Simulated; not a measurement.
# Zn2F2O6, PBE: a self-consistent calculation at fixed positions

Program: an electronic-structure code (development build), plane waves with its own PAW datasets. The cell is a known structure type with other elements put in, then strained and with its atoms displaced. It was generated, and needn't be a real material.

## Input

Lengths are in Å, energies in eV and positions fractional. Keys for the starting density, mixing and convergence are left out.

```yaml
crystal:
  lattice:
    - [4.908787, 0.007263, 0.021474]
    - [-2.448103, 3.994461, -0.054644]
    - [-2.429181, 1.274493, 5.019066]
  atoms:
    - { symbol: Zn, position: [0.013547, 0.020079, 0.992391] }
    - { symbol: Zn, position: [0.495012, 0.503813, 0.495333] }
    - { symbol: F, position: [0.247602, 0.753347, 0.751198] }
    - { symbol: F, position: [0.738452, 0.251345, 0.257003] }
    - { symbol: O, position: [0.534808, 0.753323, 0.757455] }
    - { symbol: O, position: [0.249598, 0.024465, 0.761083] }
    - { symbol: O, position: [0.975803, 0.472009, 0.757373] }
    - { symbol: O, position: [0.465143, 0.24965, 0.238453] }
    - { symbol: O, position: [0.758198, 0.980903, 0.24132] }
    - { symbol: O, position: [0.034159, 0.537849, 0.244309] }
kpoints:
  mp_grid: { grid: [5, 5, 4], shift: [0.5, 0.5, 0.0] }
magnetization:
  spin_polarized: false
scf:
  occupations: { method: fermi_dirac }
  lower_state_search: "off"
hamiltonian:
  pseudopotentials: { kind: paw }
  xc: pbe
basis:
  ecutwfc: 420
```

## Result

- Free energy: -11622.8363 eV per cell, -1162.2836 eV per atom (its zero depends on the PAW datasets)
- Energy extrapolated to zero smearing: -11622.7393 eV per cell
- Valence electrons: 74
- k-points at the start of the run: 51
- Spin: not polarised

Electrons near each atom are the smooth valence density's integral over a sphere (radii in Å: Zn 1.40, F 0.96, O 0.95). The spheres may overlap, only waves up to 11 Å⁻¹ are summed, and the values aren't ionic charges.

| Atom | Electrons |
|---|---|
| Zn 1 | 11.49 |
| Zn 2 | 11.23 |
| F 3 | 7.50 |
| F 4 | 7.40 |
| O 5 | 5.76 |
| O 6 | 5.96 |
| O 7 | 5.93 |
| O 8 | 5.95 |
| O 9 | 5.79 |
| O 10 | 5.77 |

Long-wave Fourier components of the smooth valence density, as its integral over the cell times exp(-iG·r), in electrons:

| h k l | d, Å | Re | Im |
|---|---|---|---|
| 0 0 1 | 5.043 | 1.52 | 0.17 |
| 1 0 0 | 4.033 | -0.02 | -1.40 |
| 1 -1 -1 | 4.007 | 0.47 | -0.35 |
| 0 1 0 | 3.886 | 0.23 | -0.78 |
| 1 -1 0 | 3.687 | 1.37 | 0.34 |
| 1 0 -1 | 3.671 | 1.50 | -1.77 |
| 0 1 1 | 3.503 | 1.25 | -0.35 |
| 1 0 1 | 2.802 | 30.3 | 0.05 |
| 0 1 -1 | 2.778 | 30.9 | -1.85 |
| 1 -1 -2 | 2.778 | 30.5 | 0.60 |
| 0 0 2 | 2.522 | -16.2 | 1.65 |
| 1 -1 1 | 2.473 | -0.29 | -0.23 |
| 1 0 -2 | 2.457 | -0.41 | -1.12 |
| 2 -1 -1 | 2.454 | 13.0 | 0.89 |

This state isn't known to be the ground state.
